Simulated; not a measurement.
# SeRb2, a composed functional: a self-consistent calculation at fixed positions

Program: an electronic-structure code (development build), plane waves with its own PAW datasets. The cell matches entry 1535077 of the Crystallography Open Database, at 1.038 times its volume per atom.

## Input

Lengths are in Å, energies in eV and positions fractional. Keys for the starting density, mixing and convergence are left out.

```yaml
crystal:
  lattice:
    - [0.0, 4.059537, 4.059537]
    - [4.059537, 0.0, 4.059537]
    - [4.059537, 4.059537, 0.0]
  atoms:
    - { symbol: Se, position: [0.0, 0.0, 0.0] }
    - { symbol: Rb, position: [0.25, 0.25, 0.25] }
    - { symbol: Rb, position: [0.75, 0.75, 0.75] }
kpoints:
  mp_grid: { grid: [4, 4, 4], shift: [0.0, 0.0, 0.0] }
magnetization:
  spin_polarized: false
scf:
  occupations: { method: fermi_dirac }
  lower_state_search: "off"
hamiltonian:
  pseudopotentials: { kind: paw }
  xc: { exchange: slater, correlation: lyp }
basis:
  ecutwfc: 420
```

## Result

- Free energy: -11604.2208 eV per cell, -3868.0736 eV per atom (its zero depends on the PAW datasets)
- Energy extrapolated to zero smearing: -11604.2206 eV per cell
- Valence electrons: 34
- k-points at the start of the run: 8
- Spin: not polarised

Electrons near each atom are the smooth valence density's integral over a sphere (radii in Å: Se 1.40, Rb 1.40). The spheres may overlap, only waves up to 11 Å⁻¹ are summed, and the values aren't ionic charges.

| Atom | Electrons |
|---|---|
| Se 1 | 14.89 |
| Rb 2 | 7.44 |
| Rb 3 | 7.44 |

Long-wave Fourier components of the smooth valence density, as its integral over the cell times exp(-iG·r), in electrons:

| h k l | d, Å | Re | Im |
|---|---|---|---|
| 0 0 1 | 4.688 | 13.8 | 0.00 |
| 0 1 0 | 4.688 | 13.8 | 0.00 |
| 1 0 0 | 4.688 | 13.8 | 0.00 |
| 1 1 1 | 4.688 | 13.8 | 0.00 |
| 0 1 1 | 4.059 | 1.65 | 0.00 |
| 1 0 1 | 4.059 | 1.65 | 0.00 |
| 1 1 0 | 4.059 | 1.65 | 0.00 |
| 0 1 -1 | 2.870 | 18.3 | 0.00 |
| 1 0 -1 | 2.870 | 18.3 | 0.00 |
| 1 1 2 | 2.870 | 18.3 | 0.00 |
| 1 -1 0 | 2.870 | 18.3 | 0.00 |
| 1 2 1 | 2.870 | 18.3 | 0.00 |
| 2 1 1 | 2.870 | 18.3 | 0.00 |
| 0 1 2 | 2.448 | 9.24 | 0.00 |

This state isn't known to be the ground state.
